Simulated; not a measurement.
# F6Na2Ni, r2SCAN50: a self-consistent calculation at fixed positions

Program: an electronic-structure code (development build), plane waves with its own PAW datasets. The cell is a known structure type with other elements put in, then strained and with its atoms displaced. It was generated, and needn't be a real material.

## Input

Lengths are in Å, energies in eV and positions fractional. Keys for the starting density, mixing and convergence are left out.

```yaml
crystal:
  lattice:
    - [5.259166, 0.034718, 0.029241]
    - [-2.599516, 4.471789, 0.002533]
    - [0.023491, 0.015913, 4.202876]
  atoms:
    - { symbol: F, position: [0.154841, 0.815204, 0.226636] }
    - { symbol: F, position: [0.185805, 0.316299, 0.242058] }
    - { symbol: F, position: [0.694237, 0.873418, 0.257797] }
    - { symbol: F, position: [0.798791, 0.153382, 0.75818] }
    - { symbol: F, position: [0.33794, 0.154932, 0.787539] }
    - { symbol: F, position: [0.804098, 0.632152, 0.738241] }
    - { symbol: Na, position: [0.315203, 0.622778, 0.733158] }
    - { symbol: Na, position: [0.6553, 0.324608, 0.275732] }
    - { symbol: Ni, position: [0.035403, 0.050834, 0.952809] }
kpoints:
  mp_grid: { grid: [2, 3, 3], shift: [0, 0, 0] }
magnetization:
  spin_polarized: false
scf:
  occupations: { method: cold, width: 0.0218 }
hamiltonian:
  pseudopotentials: { kind: paw }
  xc: r2scan50
basis:
  ecutwfc: 500
```

## Result

The hybrid ran on the mesh above. Its free energy and density were then corrected to a 4×4×4 mesh, by adding the change that an r2SCAN run showed between the two meshes.

- Free energy: -13669.3389 eV per cell, -1518.8154 eV per atom (its zero depends on the PAW datasets)
- Valence electrons: 78
- k-points at the start of the run: 10
- Spin: not polarised

Electrons near each atom are the smooth valence density's integral over a sphere (radii in Å: F 0.96, Na 1.40, Ni 1.38). The spheres may overlap, only waves up to 11 Å⁻¹ are summed, and the values aren't ionic charges.

| Atom | Electrons |
|---|---|
| F 1 | 6.69 |
| F 2 | 6.80 |
| F 3 | 6.73 |
| F 4 | 6.75 |
| F 5 | 6.94 |
| F 6 | 6.71 |
| Na 7 | 8.19 |
| Na 8 | 8.23 |
| Ni 9 | 19.66 |

Long-wave Fourier components of the smooth valence density, as the integral over the cell of the density times exp(-iG·r), in electrons:

| h k l | d, Å | Re | Im |
|---|---|---|---|
| 1 0 0 | 4.564 | 12.2 | -2.32 |
| 1 -1 0 | 4.511 | 14.1 | 0.52 |
| 0 1 0 | 4.489 | 12.9 | -7.24 |
| 0 0 1 | 4.203 | 14.5 | 4.14 |
| 1 0 1 | 3.112 | 15.3 | -3.30 |
| 1 -1 1 | 3.084 | 10.6 | 3.15 |
| 0 1 1 | 3.079 | 13.7 | -4.45 |
| 1 0 -1 | 3.071 | 11.0 | -7.71 |
| 1 -1 -1 | 3.066 | 15.7 | -2.72 |
| 0 1 -1 | 3.057 | 14.6 | -5.21 |
| 2 -1 0 | 2.629 | 14.5 | -3.05 |
| 1 1 0 | 2.616 | 12.8 | -0.83 |
| 1 -2 0 | 2.586 | 13.1 | 6.29 |
| 2 0 0 | 2.282 | -13.6 | -6.89 |

This state isn't known to be the ground state. Spin polarisation was switched off, and a magnetic state may lie much lower.
